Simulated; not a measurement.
# F6KTl2Mo, a composed functional: a self-consistent calculation at fixed positions

Program: an electronic-structure code (development build), plane waves with its own PAW datasets. The cell is disordered. It was generated, and needn't be a real material.

## Input

Lengths are in Å, energies in eV and positions fractional. Keys for the starting density, mixing and convergence are left out.

```yaml
crystal:
  lattice:
    - [4.917952, -0.069041, 0.605242]
    - [0.027946, 7.57262, -0.139824]
    - [0.310126, -0.513044, 5.098899]
  atoms:
    - { symbol: F, position: [0.594618, 0.939523, 0.056817] }
    - { symbol: F, position: [0.938764, 0.378821, 0.12636] }
    - { symbol: F, position: [0.84962, 0.147885, 0.168659] }
    - { symbol: F, position: [0.918559, 0.713013, 0.281065] }
    - { symbol: F, position: [0.720513, 0.237314, 0.893468] }
    - { symbol: F, position: [0.164171, 0.584899, 0.659606] }
    - { symbol: K, position: [0.446947, 0.562091, 0.106314] }
    - { symbol: Tl, position: [0.191286, 0.254113, 0.632277] }
    - { symbol: Tl, position: [0.110619, 0.898041, 0.895734] }
    - { symbol: Mo, position: [0.676769, 0.977351, 0.551316] }
kpoints:
  mp_grid: { grid: [4, 3, 4], shift: [0.0, 0.0, 0.5] }
magnetization:
  spin_polarized: false
scf:
  occupations: { method: methfessel_paxton, width: 0.0959 }
  lower_state_search: "off"
hamiltonian:
  pseudopotentials: { kind: paw }
  xc: { exchange: rpw86, correlation: pbe }
basis:
  ecutwfc: 420
```

## Result

- Free energy: -34490.8102 eV per cell, -3449.0810 eV per atom (its zero depends on the PAW datasets)
- Energy extrapolated to zero smearing: -34490.8085 eV per cell
- Valence electrons: 91
- k-points at the start of the run: 24
- Spin: not polarised

Electrons near each atom are the smooth valence density's integral over a sphere (radii in Å: F 0.96, K 1.40, Tl 1.40, Mo 1.40). The spheres may overlap, only waves up to 11 Å⁻¹ are summed, and the values aren't ionic charges.

| Atom | Electrons |
|---|---|
| F 1 | 6.62 |
| F 2 | 6.58 |
| F 3 | 6.60 |
| F 4 | 6.58 |
| F 5 | 6.61 |
| F 6 | 6.61 |
| K 7 | 7.82 |
| Tl 8 | 11.10 |
| Tl 9 | 11.14 |
| Mo 10 | 11.96 |

Long-wave Fourier components of the smooth valence density, as its integral over the cell times exp(-iG·r), in electrons:

| h k l | d, Å | Re | Im |
|---|---|---|---|
| 0 1 0 | 7.521 | 12.2 | -4.10 |
| 0 0 1 | 5.013 | 10.4 | 3.19 |
| 1 0 0 | 4.872 | 12.1 | 6.90 |
| 0 1 -1 | 4.418 | -5.65 | -6.38 |
| 1 1 0 | 4.106 | 0.54 | 12.3 |
| 1 -1 0 | 4.072 | -9.10 | 17.5 |
| 0 1 1 | 3.961 | 4.48 | 5.75 |
| 1 0 1 | 3.864 | 16.0 | 5.55 |
| 0 2 0 | 3.760 | 1.89 | 2.10 |
| 1 -1 1 | 3.559 | -4.54 | -5.20 |
| 1 1 1 | 3.326 | 15.4 | -10.2 |
| 1 0 -1 | 3.213 | -15.1 | 6.43 |
| 0 2 -1 | 3.194 | 5.28 | 8.13 |
| 1 1 -1 | 3.046 | 23.8 | -10.6 |

This state isn't known to be the ground state.
